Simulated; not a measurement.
# Ca2Al2O10, a composed functional: a self-consistent calculation at fixed positions

Program: an electronic-structure code (development build), plane waves with its own PAW datasets. The cell is a known structure type with other elements put in, then strained and with its atoms displaced. It was generated, and needn't be a real material.

## Input

Lengths are in Å, energies in eV and positions fractional. Keys for the starting density, mixing and convergence are left out.

```yaml
crystal:
  lattice:
    - [4.101442, 3.079723, 0.068067]
    - [4.072968, -3.040454, 0.066704]
    - [2.815531, 0.012584, -6.33124]
  atoms:
    - { symbol: Ca, position: [0.565718, 0.435881, 0.760043] }
    - { symbol: Ca, position: [0.409582, 0.518418, 0.242704] }
    - { symbol: Al, position: [0.001089, 0.031991, 0.016103] }
    - { symbol: Al, position: [0.980001, 0.985171, 0.518983] }
    - { symbol: O, position: [0.939027, 0.072468, 0.73635] }
    - { symbol: O, position: [0.043755, 0.934966, 0.264577] }
    - { symbol: O, position: [0.753189, 0.259629, 0.032032] }
    - { symbol: O, position: [0.718115, 0.301079, 0.478419] }
    - { symbol: O, position: [0.295726, 0.696664, 0.975945] }
    - { symbol: O, position: [0.289405, 0.720973, 0.52403] }
    - { symbol: O, position: [0.790253, 0.814684, 0.116232] }
    - { symbol: O, position: [0.191277, 0.216389, 0.405332] }
    - { symbol: O, position: [0.223803, 0.17003, 0.897604] }
    - { symbol: O, position: [0.815146, 0.745633, 0.620191] }
kpoints:
  mp_grid: { grid: [4, 4, 3], shift: [0.5, 0.5, 0.5] }
magnetization:
  spin_polarized: false
scf:
  occupations: { method: fermi_dirac }
  lower_state_search: "off"
hamiltonian:
  pseudopotentials: { kind: paw }
  xc: { exchange: { b88: 0.78, slater: 0.22 }, correlation: pbe }
total_charge: 1
basis:
  ecutwfc: 420
```

## Result

- Free energy: -10298.2309 eV per cell, -735.5879 eV per atom (its zero depends on the PAW datasets)
- Energy extrapolated to zero smearing: -10297.9545 eV per cell
- Valence electrons: 85
- k-points at the start of the run: 24
- Spin: not polarised

Electrons near each atom are the smooth valence density's integral over a sphere (radii in Å: Ca 1.40, Al 1.40, O 0.95). The spheres may overlap, only waves up to 11 Å⁻¹ are summed, and the values aren't ionic charges.

| Atom | Electrons |
|---|---|
| Ca 1 | 9.00 |
| Ca 2 | 9.06 |
| Al 3 | 8.80 |
| Al 4 | 7.46 |
| O 5 | 5.54 |
| O 6 | 5.58 |
| O 7 | 5.69 |
| O 8 | 5.45 |
| O 9 | 5.48 |
| O 10 | 5.41 |
| O 11 | 5.41 |
| O 12 | 5.50 |
| O 13 | 5.63 |
| O 14 | 5.57 |

Long-wave Fourier components of the smooth valence density, as its integral over the cell times exp(-iG·r), in electrons:

| h k l | d, Å | Re | Im |
|---|---|---|---|
| 0 0 1 | 6.377 | -0.17 | 0.23 |
| 1 0 0 | 4.768 | 2.14 | -0.20 |
| 0 1 0 | 4.727 | -1.03 | -2.29 |
| 1 0 1 | 4.374 | -8.53 | -0.94 |
| 0 1 1 | 4.343 | 5.91 | -0.91 |
| 1 1 1 | 3.995 | 5.69 | 0.98 |
| 1 1 0 | 3.762 | 27.8 | 1.12 |
| 1 0 -1 | 3.433 | 3.79 | 0.92 |
| 0 1 -1 | 3.417 | -2.16 | -0.30 |
| 0 0 2 | 3.188 | 1.52 | -1.04 |
| 1 1 2 | 3.104 | 4.55 | -4.77 |
| 1 -1 0 | 3.060 | 17.1 | 0.12 |
| 1 0 2 | 3.018 | 17.8 | -2.87 |
| 0 1 2 | 3.009 | 16.7 | 0.16 |

This state isn't known to be the ground state.
